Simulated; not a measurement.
# GaF3, ωPBEh: a self-consistent calculation at fixed positions

Program: an electronic-structure code (development build), plane waves with its own PAW datasets. The system is an isolated atom, molecule or cluster in a periodic box.

## Input

Lengths are in Å, energies in eV and positions fractional. Keys for the starting density, mixing and convergence are left out.

```yaml
crystal:
  lattice:
    - [11.418513, 0.0, 0.0]
    - [0.0, 11.418513, 0.0]
    - [0.0, 0.0, 11.418513]
  atoms:
    - { symbol: Ga, position: [0.5, 0.5, 0.5] }
    - { symbol: F, position: [0.641927694, 0.5, 0.558306283] }
    - { symbol: F, position: [0.429036153, 0.622912988, 0.558306283] }
    - { symbol: F, position: [0.429036153, 0.377087012, 0.558306283] }
kpoints:
  mp_grid: { grid: [1, 1, 1], shift: [0, 0, 0] }
magnetization:
  spin_polarized: false
scf:
  occupations: { method: cold, width: 0.013 }
hamiltonian:
  pseudopotentials: { kind: paw }
  xc: wpbeh
basis:
  ecutwfc: 420
```

## Result

- Free energy: -6208.2723 eV per cell, -1552.0681 eV per atom (its zero depends on the PAW datasets)
- Valence electrons: 34
- k-points at the start of the run: 1
- Spin: not polarised

Electrons near each atom are the smooth valence density's integral over a sphere (radii in Å: Ga 1.40, F 0.96). The spheres may overlap, only waves up to 11 Å⁻¹ are summed, and the values aren't ionic charges.

| Atom | Electrons |
|---|---|
| Ga 1 | 13.23 |
| F 2 | 6.72 |
| F 3 | 6.72 |
| F 4 | 6.72 |

Long-wave Fourier components of the smooth valence density, as its integral over the cell times exp(-iG·r), in electrons:

| h k l | d, Å | Re | Im |
|---|---|---|---|
| 0 0 1 | 11.418 | -31.8 | 7.83 |
| 0 1 0 | 11.418 | -29.1 | 0.00 |
| 1 0 0 | 11.418 | -29.1 | -0.61 |
| 0 1 1 | 8.074 | 27.4 | -6.23 |
| 0 1 -1 | 8.074 | 27.4 | 6.23 |
| 1 0 1 | 8.074 | 27.6 | -5.68 |
| 1 0 -1 | 8.074 | 27.2 | 6.79 |
| 1 1 0 | 8.074 | 24.8 | -1.13 |
| 1 -1 0 | 8.074 | 24.8 | -1.13 |
| 1 1 1 | 6.593 | -23.1 | 5.87 |
| 1 1 -1 | 6.593 | -23.9 | -3.80 |
| 1 -1 1 | 6.593 | -23.1 | 5.87 |
| 1 -1 -1 | 6.593 | -23.9 | -3.80 |
| 0 0 2 | 5.709 | 26.1 | -13.7 |

This state isn't known to be the ground state.
